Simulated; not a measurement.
# Tl2P2O8, BLYP: a self-consistent calculation at fixed positions

Program: an electronic-structure code (development build), plane waves with its own PAW datasets. The cell is a known structure type with other elements put in, then strained and with its atoms displaced. It was generated, and needn't be a real material.

## Input

Lengths are in Å, energies in eV and positions fractional. Keys for the starting density, mixing and convergence are left out.

```yaml
crystal:
  lattice:
    - [4.827506, -0.045873, -0.028486]
    - [-0.066425, 6.987359, 0.059448]
    - [-0.537898, 0.044166, 4.566787]
  atoms:
    - { symbol: Tl, position: [0.130431, 0.244414, 0.161376] }
    - { symbol: Tl, position: [0.836804, 0.757072, 0.836446] }
    - { symbol: P, position: [0.356621, 0.746903, 0.288891] }
    - { symbol: P, position: [0.622467, 0.249684, 0.716328] }
    - { symbol: O, position: [0.677229, 0.756338, 0.227346] }
    - { symbol: O, position: [0.327234, 0.253131, 0.777388] }
    - { symbol: O, position: [0.616962, 0.258965, 0.34647] }
    - { symbol: O, position: [0.373742, 0.745714, 0.638926] }
    - { symbol: O, position: [0.195797, 0.59014, 0.167717] }
    - { symbol: O, position: [0.783968, 0.071912, 0.807583] }
    - { symbol: O, position: [0.789694, 0.411438, 0.83767] }
    - { symbol: O, position: [0.215058, 0.915508, 0.176495] }
kpoints:
  mp_grid: { grid: [4, 3, 4], shift: [0.5, 0.0, 0.0] }
magnetization:
  spin_polarized: false
scf:
  occupations: { method: fermi_dirac }
  lower_state_search: "off"
hamiltonian:
  pseudopotentials: { kind: paw }
  xc: blyp
basis:
  ecutwfc: 420
```

## Result

- Free energy: -29013.5860 eV per cell, -2417.7988 eV per atom (its zero depends on the PAW datasets)
- Energy extrapolated to zero smearing: -29013.5732 eV per cell
- Valence electrons: 84
- k-points at the start of the run: 24
- Spin: not polarised

Electrons near each atom are the smooth valence density's integral over a sphere (radii in Å: Tl 1.40, P 1.39, O 0.95). The spheres may overlap, only waves up to 11 Å⁻¹ are summed, and the values aren't ionic charges.

| Atom | Electrons |
|---|---|
| Tl 1 | 11.06 |
| Tl 2 | 11.15 |
| P 3 | 10.49 |
| P 4 | 10.00 |
| O 5 | 5.86 |
| O 6 | 5.97 |
| O 7 | 5.68 |
| O 8 | 5.79 |
| O 9 | 6.02 |
| O 10 | 5.94 |
| O 11 | 5.97 |
| O 12 | 6.02 |

Long-wave Fourier components of the smooth valence density, as its integral over the cell times exp(-iG·r), in electrons:

| h k l | d, Å | Re | Im |
|---|---|---|---|
| 0 1 0 | 6.986 | 0.84 | 0.47 |
| 1 0 0 | 4.790 | 0.22 | 0.90 |
| 0 0 1 | 4.563 | 13.5 | -0.15 |
| 1 -1 0 | 3.982 | 2.20 | 0.88 |
| 1 1 0 | 3.920 | -1.96 | -0.14 |
| 0 1 1 | 3.850 | 1.06 | -0.06 |
| 0 1 -1 | 3.791 | -1.44 | -0.73 |
| 1 0 -1 | 3.527 | 27.8 | 1.96 |
| 0 2 0 | 3.493 | -29.3 | 1.32 |
| 1 -1 -1 | 3.181 | 2.19 | -1.58 |
| 1 0 1 | 3.119 | -4.15 | -0.80 |
| 1 1 -1 | 3.117 | -0.41 | 0.11 |
| 1 1 1 | 2.848 | -13.7 | -1.22 |
| 1 -1 1 | 2.847 | 10.4 | 1.23 |

This state isn't known to be the ground state.
